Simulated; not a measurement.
# Na2S2Mn2, PBE: a self-consistent calculation at fixed positions

Program: an electronic-structure code (development build), plane waves with its own PAW datasets. The cell is a known structure type with other elements put in, at an estimated volume. It was generated, and needn't be a real material.

## Input

Lengths are in Å, energies in eV and positions fractional. Keys for the starting density, mixing and convergence are left out.

```yaml
crystal:
  lattice:
    - [4.125633, 0.0, 0.0]
    - [0.0, 4.125633, 0.0]
    - [0.0, 0.0, 7.237906]
  atoms:
    - { symbol: Na, position: [0.0, 0.5, 0.656] }
    - { symbol: Na, position: [0.5, 0.0, 0.344] }
    - { symbol: S, position: [0.0, 0.5, 0.196] }
    - { symbol: S, position: [0.5, 0.0, 0.804] }
    - { symbol: Mn, position: [0.0, 0.0, 0.0] }
    - { symbol: Mn, position: [0.5, 0.5, 0.0] }
kpoints:
  mp_grid: { grid: [4, 4, 3], shift: [0.0, 0.0, 0.0] }
magnetization:
  spin_polarized: false
scf:
  occupations: { method: cold, width: 0.018 }
  lower_state_search: "off"
hamiltonian:
  pseudopotentials: { kind: paw }
  xc: pbe
basis:
  ecutwfc: 420
```

## Result

- Free energy: -12575.4164 eV per cell, -2095.9027 eV per atom (its zero depends on the PAW datasets)
- Energy extrapolated to zero smearing: -12575.4169 eV per cell
- Valence electrons: 60
- k-points at the start of the run: 12
- Spin: not polarised

Electrons near each atom are the smooth valence density's integral over a sphere (radii in Å: Na 1.40, S 1.32, Mn 1.40). The spheres may overlap, only waves up to 11 Å⁻¹ are summed, and the values aren't ionic charges.

| Atom | Electrons |
|---|---|
| Na 1 | 8.24 |
| Na 2 | 8.24 |
| S 3 | 5.31 |
| S 4 | 5.31 |
| Mn 5 | 14.33 |
| Mn 6 | 14.33 |

Long-wave Fourier components of the smooth valence density, as its integral over the cell times exp(-iG·r), in electrons:

| h k l | d, Å | Re | Im |
|---|---|---|---|
| 0 0 1 | 7.238 | 22.3 | 0.00 |
| 0 0 2 | 3.619 | 12.1 | 0.00 |
| 0 1 1 | 3.584 | 0.00 | -5.43 |
| 0 1 -1 | 3.584 | 0.00 | 5.43 |
| 1 0 1 | 3.584 | 0.00 | 5.43 |
| 1 0 -1 | 3.584 | 0.00 | -5.43 |
| 1 1 0 | 2.917 | 2.31 | 0.00 |
| 1 -1 0 | 2.917 | 2.31 | 0.00 |
| 0 1 2 | 2.721 | 0.00 | 14.3 |
| 0 1 -2 | 2.721 | 0.00 | -14.3 |
| 1 0 2 | 2.721 | 0.00 | -14.3 |
| 1 0 -2 | 2.721 | 0.00 | 14.3 |
| 1 1 1 | 2.706 | 25.2 | 0.00 |
| 1 1 -1 | 2.706 | 25.2 | 0.00 |

This state isn't known to be the ground state.
